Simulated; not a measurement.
# Pt16Ge16, a composed functional: a self-consistent calculation at fixed positions

Program: an electronic-structure code (development build), plane waves with its own PAW datasets. The cell is a crystal's, with a point defect. It was generated, and needn't be a real material.

## Input

Lengths are in Å, energies in eV and positions fractional. Keys for the starting density, mixing and convergence are left out.

```yaml
crystal:
  lattice:
    - [6.115082, 5.754122, -0.0654]
    - [-6.099488, 5.737242, -0.050689]
    - [-0.008182, -0.06989, 6.79616]
  atoms:
    - { symbol: Pt, position: [0.577993, 0.415463, 0.143085] }
    - { symbol: Pt, position: [0.580267, 0.420023, 0.632086] }
    - { symbol: Pt, position: [0.083141, 0.941586, 0.128297] }
    - { symbol: Ge, position: [0.070393, 0.923387, 0.622558] }
    - { symbol: Pt, position: [0.928349, 0.088004, 0.379086] }
    - { symbol: Pt, position: [0.918613, 0.089075, 0.910423] }
    - { symbol: Pt, position: [0.4165, 0.58886, 0.386808] }
    - { symbol: Pt, position: [0.415112, 0.580121, 0.874728] }
    - { symbol: Pt, position: [0.076406, 0.411715, 0.386646] }
    - { symbol: Pt, position: [0.08045, 0.413963, 0.876527] }
    - { symbol: Pt, position: [0.56654, 0.908413, 0.378435] }
    - { symbol: Pt, position: [0.575585, 0.912381, 0.870319] }
    - { symbol: Pt, position: [0.417803, 0.080782, 0.130968] }
    - { symbol: Pt, position: [0.437849, 0.095999, 0.613732] }
    - { symbol: Pt, position: [0.91985, 0.584868, 0.125533] }
    - { symbol: Pt, position: [0.91094, 0.580021, 0.613793] }
    - { symbol: Ge, position: [0.888194, 0.299604, 0.134773] }
    - { symbol: Ge, position: [0.893305, 0.311716, 0.621937] }
    - { symbol: Ge, position: [0.38328, 0.811009, 0.142589] }
    - { symbol: Ge, position: [0.378157, 0.788747, 0.618368] }
    - { symbol: Ge, position: [0.628386, 0.187692, 0.384202] }
    - { symbol: Ge, position: [0.611735, 0.189877, 0.881861] }
    - { symbol: Pt, position: [0.123404, 0.693682, 0.374656] }
    - { symbol: Ge, position: [0.109554, 0.696541, 0.883805] }
    - { symbol: Ge, position: [0.207483, 0.122559, 0.370519] }
    - { symbol: Ge, position: [0.190775, 0.115425, 0.87152] }
    - { symbol: Ge, position: [0.698743, 0.61249, 0.387953] }
    - { symbol: Ge, position: [0.695279, 0.621974, 0.885624] }
    - { symbol: Ge, position: [0.306684, 0.376878, 0.130515] }
    - { symbol: Ge, position: [0.30775, 0.382839, 0.629156] }
    - { symbol: Ge, position: [0.806789, 0.879825, 0.12353] }
    - { symbol: Ge, position: [0.807016, 0.875582, 0.609839] }
kpoints:
  mp_grid: { grid: [2, 2, 3], shift: [0.5, 0.0, 0.5] }
magnetization:
  spin_polarized: false
scf:
  occupations: { method: fermi_dirac }
  lower_state_search: "off"
hamiltonian:
  pseudopotentials: { kind: paw }
  xc:
    exchange: { pbe: { weight: 1.0, kappa: 0.472, mu: 0.121 } }
    correlation: pbe
basis:
  ecutwfc: 420
```

## Result

- Free energy: -265637.2989 eV per cell, -8301.1656 eV per atom (its zero depends on the PAW datasets)
- Energy extrapolated to zero smearing: -265637.1560 eV per cell
- Valence electrons: 512
- k-points at the start of the run: 6
- Spin: not polarised

Electrons near each atom are the smooth valence density's integral over a sphere (radii in Å: Pt 1.40, Ge 1.40). The spheres may overlap, only waves up to 11 Å⁻¹ are summed, and the values aren't ionic charges.

| Atom | Electrons |
|---|---|
| Pt 1 | 17.39 |
| Pt 2 | 17.45 |
| Pt 3 | 17.58 |
| Ge 4 | 13.45 |
| Pt 5 | 17.53 |
| Pt 6 | 17.50 |
| Pt 7 | 17.51 |
| Pt 8 | 17.37 |
| Pt 9 | 17.56 |
| Pt 10 | 17.42 |
| Pt 11 | 17.53 |
| Pt 12 | 17.36 |
| Pt 13 | 17.50 |
| Pt 14 | 17.44 |
| Pt 15 | 17.41 |
| Pt 16 | 17.52 |
| Ge 17 | 13.57 |
| Ge 18 | 13.67 |
| Ge 19 | 13.62 |
| Ge 20 | 13.47 |
| Ge 21 | 13.50 |
| Ge 22 | 13.46 |
| Pt 23 | 17.43 |
| Ge 24 | 13.30 |
| Ge 25 | 13.55 |
| Ge 26 | 13.42 |
| Ge 27 | 13.55 |
| Ge 28 | 13.36 |
| Ge 29 | 13.42 |
| Ge 30 | 13.51 |
| Ge 31 | 13.38 |
| Ge 32 | 13.32 |

Long-wave Fourier components of the smooth valence density, as its integral over the cell times exp(-iG·r), in electrons:

| h k l | d, Å | Re | Im |
|---|---|---|---|
| 1 0 0 | 8.380 | -0.47 | -1.93 |
| 0 1 0 | 8.358 | -4.85 | -1.69 |
| 0 0 1 | 6.795 | -6.10 | -11.5 |
| 1 -1 0 | 6.107 | -1.78 | 4.36 |
| 1 1 0 | 5.745 | -3.98 | -2.79 |
| 1 0 -1 | 5.321 | 8.82 | 5.26 |
| 0 1 -1 | 5.307 | 6.86 | 4.12 |
| 0 1 1 | 5.239 | 9.33 | -11.3 |
| 1 0 1 | 5.236 | 0.36 | -5.51 |
| 1 -1 -1 | 4.548 | 10.0 | -2.94 |
| 1 -1 1 | 4.537 | 2.95 | 2.16 |
| 1 1 -1 | 4.432 | 6.33 | 3.34 |
| 1 1 1 | 4.344 | -2.19 | -5.01 |
| 2 0 0 | 4.190 | 60.8 | 3.63 |

This state isn't known to be the ground state.
